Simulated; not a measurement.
# Au2Ho, a composed functional: a self-consistent calculation at fixed positions

Program: an electronic-structure code (development build), plane waves with its own PAW datasets. The cell is a crystal's, with a point defect. It was generated, and needn't be a real material.

## Input

Lengths are in Å, energies in eV and positions fractional. Keys for the starting density, mixing and convergence are left out.

```yaml
crystal:
  lattice:
    - [-0.088003, 3.551017, 3.600317]
    - [3.544264, 0.041881, 3.470433]
    - [3.537224, 3.414093, 0.048921]
  atoms:
    - { symbol: Au, position: [0.17647, 0.309919, 0.270817] }
    - { symbol: Au, position: [0.784972, 0.767623, 0.723339] }
    - { symbol: Ho, position: [0.520637, 0.55318, 0.467284] }
kpoints:
  mp_grid: { grid: [4, 5, 5], shift: [0.0, 0.5, 0.5] }
magnetization:
  spin_polarized: false
scf:
  occupations: { method: gaussian, width: 0.0102 }
  lower_state_search: "off"
hamiltonian:
  pseudopotentials: { kind: paw }
  xc: { exchange: { rpw86: 0.37, pbe: 0.63 }, correlation: lyp }
basis:
  ecutwfc: 420
```

## Result

- Free energy: -37662.9846 eV per cell, -12554.3282 eV per atom (its zero depends on the PAW datasets)
- Energy extrapolated to zero smearing: -37662.9824 eV per cell
- Valence electrons: 59
- k-points at the start of the run: 51
- Spin: not polarised

Electrons near each atom are the smooth valence density's integral over a sphere (radii in Å: Au 1.40, Ho 1.40). The spheres may overlap, only waves up to 11 Å⁻¹ are summed, and the values aren't ionic charges.

| Atom | Electrons |
|---|---|
| Au 1 | 17.81 |
| Au 2 | 17.80 |
| Ho 3 | 18.91 |

Long-wave Fourier components of the smooth valence density, as its integral over the cell times exp(-iG·r), in electrons:

| h k l | d, Å | Re | Im |
|---|---|---|---|
| 1 0 0 | 4.200 | -6.32 | 3.29 |
| 1 1 1 | 4.064 | -17.2 | 4.25 |
| 0 1 0 | 3.996 | -18.7 | 6.12 |
| 0 0 1 | 3.984 | -19.8 | -3.30 |
| 0 1 1 | 3.583 | -10.2 | 3.86 |
| 1 1 0 | 3.507 | -12.4 | -3.56 |
| 1 0 1 | 3.457 | -10.8 | -2.49 |
| 1 0 -1 | 2.534 | 28.6 | -2.15 |
| 2 1 1 | 2.527 | 29.2 | -4.20 |
| 1 -1 0 | 2.521 | 28.0 | 8.66 |
| 1 2 1 | 2.479 | 27.8 | -13.1 |
| 1 1 2 | 2.456 | 30.5 | -2.24 |
| 0 1 -1 | 2.402 | 27.7 | -10.7 |
| 1 -1 -1 | 2.189 | -19.3 | -3.21 |

A later search on this cell and these settings reached a state 1.7 meV per atom lower, so the state above isn't the ground state.
